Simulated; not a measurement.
# RuO3Sr, PBE +U with spin-orbit coupling: a self-consistent calculation at fixed positions

Program: an electronic-structure code (development build), plane waves with its own PAW datasets. The cell is a known structure type with other elements put in, at an estimated volume, with no exact symmetry. It was generated, and needn't be a real material.

## Input

Lengths are in Å, energies in eV and positions fractional. Keys for the starting density, mixing and convergence are left out.

```yaml
crystal:
  lattice:
    - [3.96205652, 0.0, 0.0]
    - [0.0, 3.96205652, 0.0]
    - [0.0, 0.0, 3.96205652]
  atoms:
    - { symbol: Ru, position: [0.015660892, 0.000776101, 0.988585832] }
    - { symbol: O, position: [0.496581327, 0.993659229, 0.010682401] }
    - { symbol: O, position: [0.009345784, 0.493238573, 0.995161551] }
    - { symbol: O, position: [0.027217514, 0.987564448, 0.49328096] }
    - { symbol: Sr, position: [0.48824668, 0.483931649, 0.493843196] }
kpoints:
  mp_grid: { grid: [5, 5, 5], shift: [0.5, 0.5, 0.5] }
magnetization:
  noncollinear: true
  spin_orbit: true
scf:
  occupations: { method: fermi_dirac }
hamiltonian:
  pseudopotentials: { kind: paw_fr }
  xc: pbe
  hubbard:
    projectors: all-electron-ortho-atomic
    sites: [{ species: Ru, l: d, u_eff: 1.88 }]
basis:
  ecutwfc: 420
```

## Result

- Free energy: -11126.9292 eV per cell, -2225.3858 eV per atom (its zero depends on the PAW datasets)
- Energy extrapolated to zero smearing: -11126.8652 eV per cell
- Valence electrons: 44
- k-points at the start of the run: 63
- Spin: spinor wavefunctions, with every site's spin moment under 0.01 μB

Electrons near each atom are the smooth valence density's integral over a sphere (radii in Å: Ru 1.40, O 0.95, Sr 1.40). The spheres may overlap, only waves up to 11 Å⁻¹ are summed, and the values aren't ionic charges.

| Atom | Electrons |
|---|---|
| Ru 1 | 15.82 |
| O 2 | 5.71 |
| O 3 | 5.71 |
| O 4 | 5.71 |
| Sr 5 | 8.03 |

Eigenvalues of the Hubbard occupation matrices (spin and orbital together):

- Ru 1 4d: 0.40 0.40 0.40 0.40 0.73 0.73 0.84 0.84 0.85 0.85

Long-wave Fourier components of the smooth valence density, as the integral over the cell of the density times exp(-iG·r), in electrons:

| h k l | d, Å | Re | Im |
|---|---|---|---|
| 0 0 1 | 3.962 | 10.6 | 0.18 |
| 0 1 0 | 3.962 | 10.6 | -0.29 |
| 1 0 0 | 3.962 | 10.5 | -2.88 |
| 0 1 1 | 2.802 | 8.83 | 0.24 |
| 0 1 -1 | 2.802 | 8.79 | -0.17 |
| 1 0 1 | 2.802 | 8.86 | 0.89 |
| 1 0 -1 | 2.802 | 8.81 | -1.21 |
| 1 1 0 | 2.802 | 8.73 | -0.77 |
| 1 -1 0 | 2.802 | 8.70 | -1.49 |
| 1 1 1 | 2.288 | -6.63 | -0.73 |
| 1 1 -1 | 2.288 | -6.72 | -1.48 |
| 1 -1 1 | 2.288 | -6.60 | 1.11 |
| 1 -1 -1 | 2.288 | -6.61 | 0.35 |
| 0 0 2 | 1.981 | 16.6 | 1.01 |

A later search on this cell and these settings reached a state 26 meV per atom lower, so the state above isn't the ground state.
